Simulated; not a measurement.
# Ba2Ga2In8, a composed functional: a self-consistent calculation at fixed positions

Program: an electronic-structure code (development build), plane waves with its own PAW datasets. The cell is a known structure type with other elements put in, then strained and with its atoms displaced. It was generated, and needn't be a real material.

## Input

Lengths are in Å, energies in eV and positions fractional. Keys for the starting density, mixing and convergence are left out.

```yaml
crystal:
  lattice:
    - [8.747209, -0.021817, 0.084977]
    - [-0.011097, 4.465258, 0.0121]
    - [0.077744, 0.021763, 8.28702]
  atoms:
    - { symbol: Ba, position: [0.234424, 0.998422, 0.608119] }
    - { symbol: Ba, position: [0.756215, 0.035091, 0.370689] }
    - { symbol: Ga, position: [0.24704, 0.994588, 0.181135] }
    - { symbol: Ga, position: [0.742807, 0.006886, 0.821788] }
    - { symbol: In, position: [0.071392, 0.480686, 0.27217] }
    - { symbol: In, position: [0.43235, 0.501069, 0.289429] }
    - { symbol: In, position: [0.56823, 0.506894, 0.703506] }
    - { symbol: In, position: [0.922888, 0.495958, 0.704154] }
    - { symbol: In, position: [0.251866, 0.478173, 0.952829] }
    - { symbol: In, position: [0.747349, 0.50275, 0.072814] }
    - { symbol: In, position: [0.989859, 0.016378, 0.991845] }
    - { symbol: In, position: [0.493651, 0.020779, 0.999994] }
kpoints:
  mp_grid: { grid: [2, 4, 2], shift: [0.0, 0.0, 0.0] }
magnetization:
  spin_polarized: false
scf:
  occupations: { method: fermi_dirac }
  lower_state_search: "off"
hamiltonian:
  pseudopotentials: { kind: paw }
  xc: { exchange: { rpw86: 0.26, rpbe: 0.74 }, correlation: pbe }
basis:
  ecutwfc: 420
```

## Result

- Free energy: -64466.5731 eV per cell, -5372.2144 eV per atom (its zero depends on the PAW datasets)
- Energy extrapolated to zero smearing: -64466.4751 eV per cell
- Valence electrons: 150
- k-points at the start of the run: 12
- Spin: not polarised

Electrons near each atom are the smooth valence density's integral over a sphere (radii in Å: Ba 1.40, Ga 1.40, In 1.40). The spheres may overlap, only waves up to 11 Å⁻¹ are summed, and the values aren't ionic charges.

| Atom | Electrons |
|---|---|
| Ba 1 | 7.37 |
| Ba 2 | 7.40 |
| Ga 3 | 12.15 |
| Ga 4 | 12.13 |
| In 5 | 11.49 |
| In 6 | 11.44 |
| In 7 | 11.42 |
| In 8 | 11.45 |
| In 9 | 11.50 |
| In 10 | 11.51 |
| In 11 | 11.54 |
| In 12 | 11.57 |

Long-wave Fourier components of the smooth valence density, as its integral over the cell times exp(-iG·r), in electrons:

| h k l | d, Å | Re | Im |
|---|---|---|---|
| 1 0 0 | 8.746 | 0.08 | 0.73 |
| 0 0 1 | 8.286 | 32.7 | -2.63 |
| 1 0 1 | 6.073 | -21.7 | -0.76 |
| 1 0 -1 | 5.958 | 21.7 | -0.42 |
| 0 1 0 | 4.465 | -6.52 | -5.76 |
| 2 0 0 | 4.373 | -8.27 | 0.26 |
| 0 0 2 | 4.143 | -13.4 | -4.13 |
| 1 -1 0 | 3.985 | 1.01 | 1.07 |
| 1 1 0 | 3.969 | 1.09 | -1.71 |
| 0 1 1 | 3.940 | 10.8 | -0.70 |
| 0 1 -1 | 3.922 | 12.5 | -4.15 |
| 2 0 1 | 3.898 | -5.73 | 2.59 |
| 2 0 -1 | 3.837 | -6.01 | -0.79 |
| 1 0 2 | 3.772 | -6.22 | -3.64 |

This state isn't known to be the ground state.
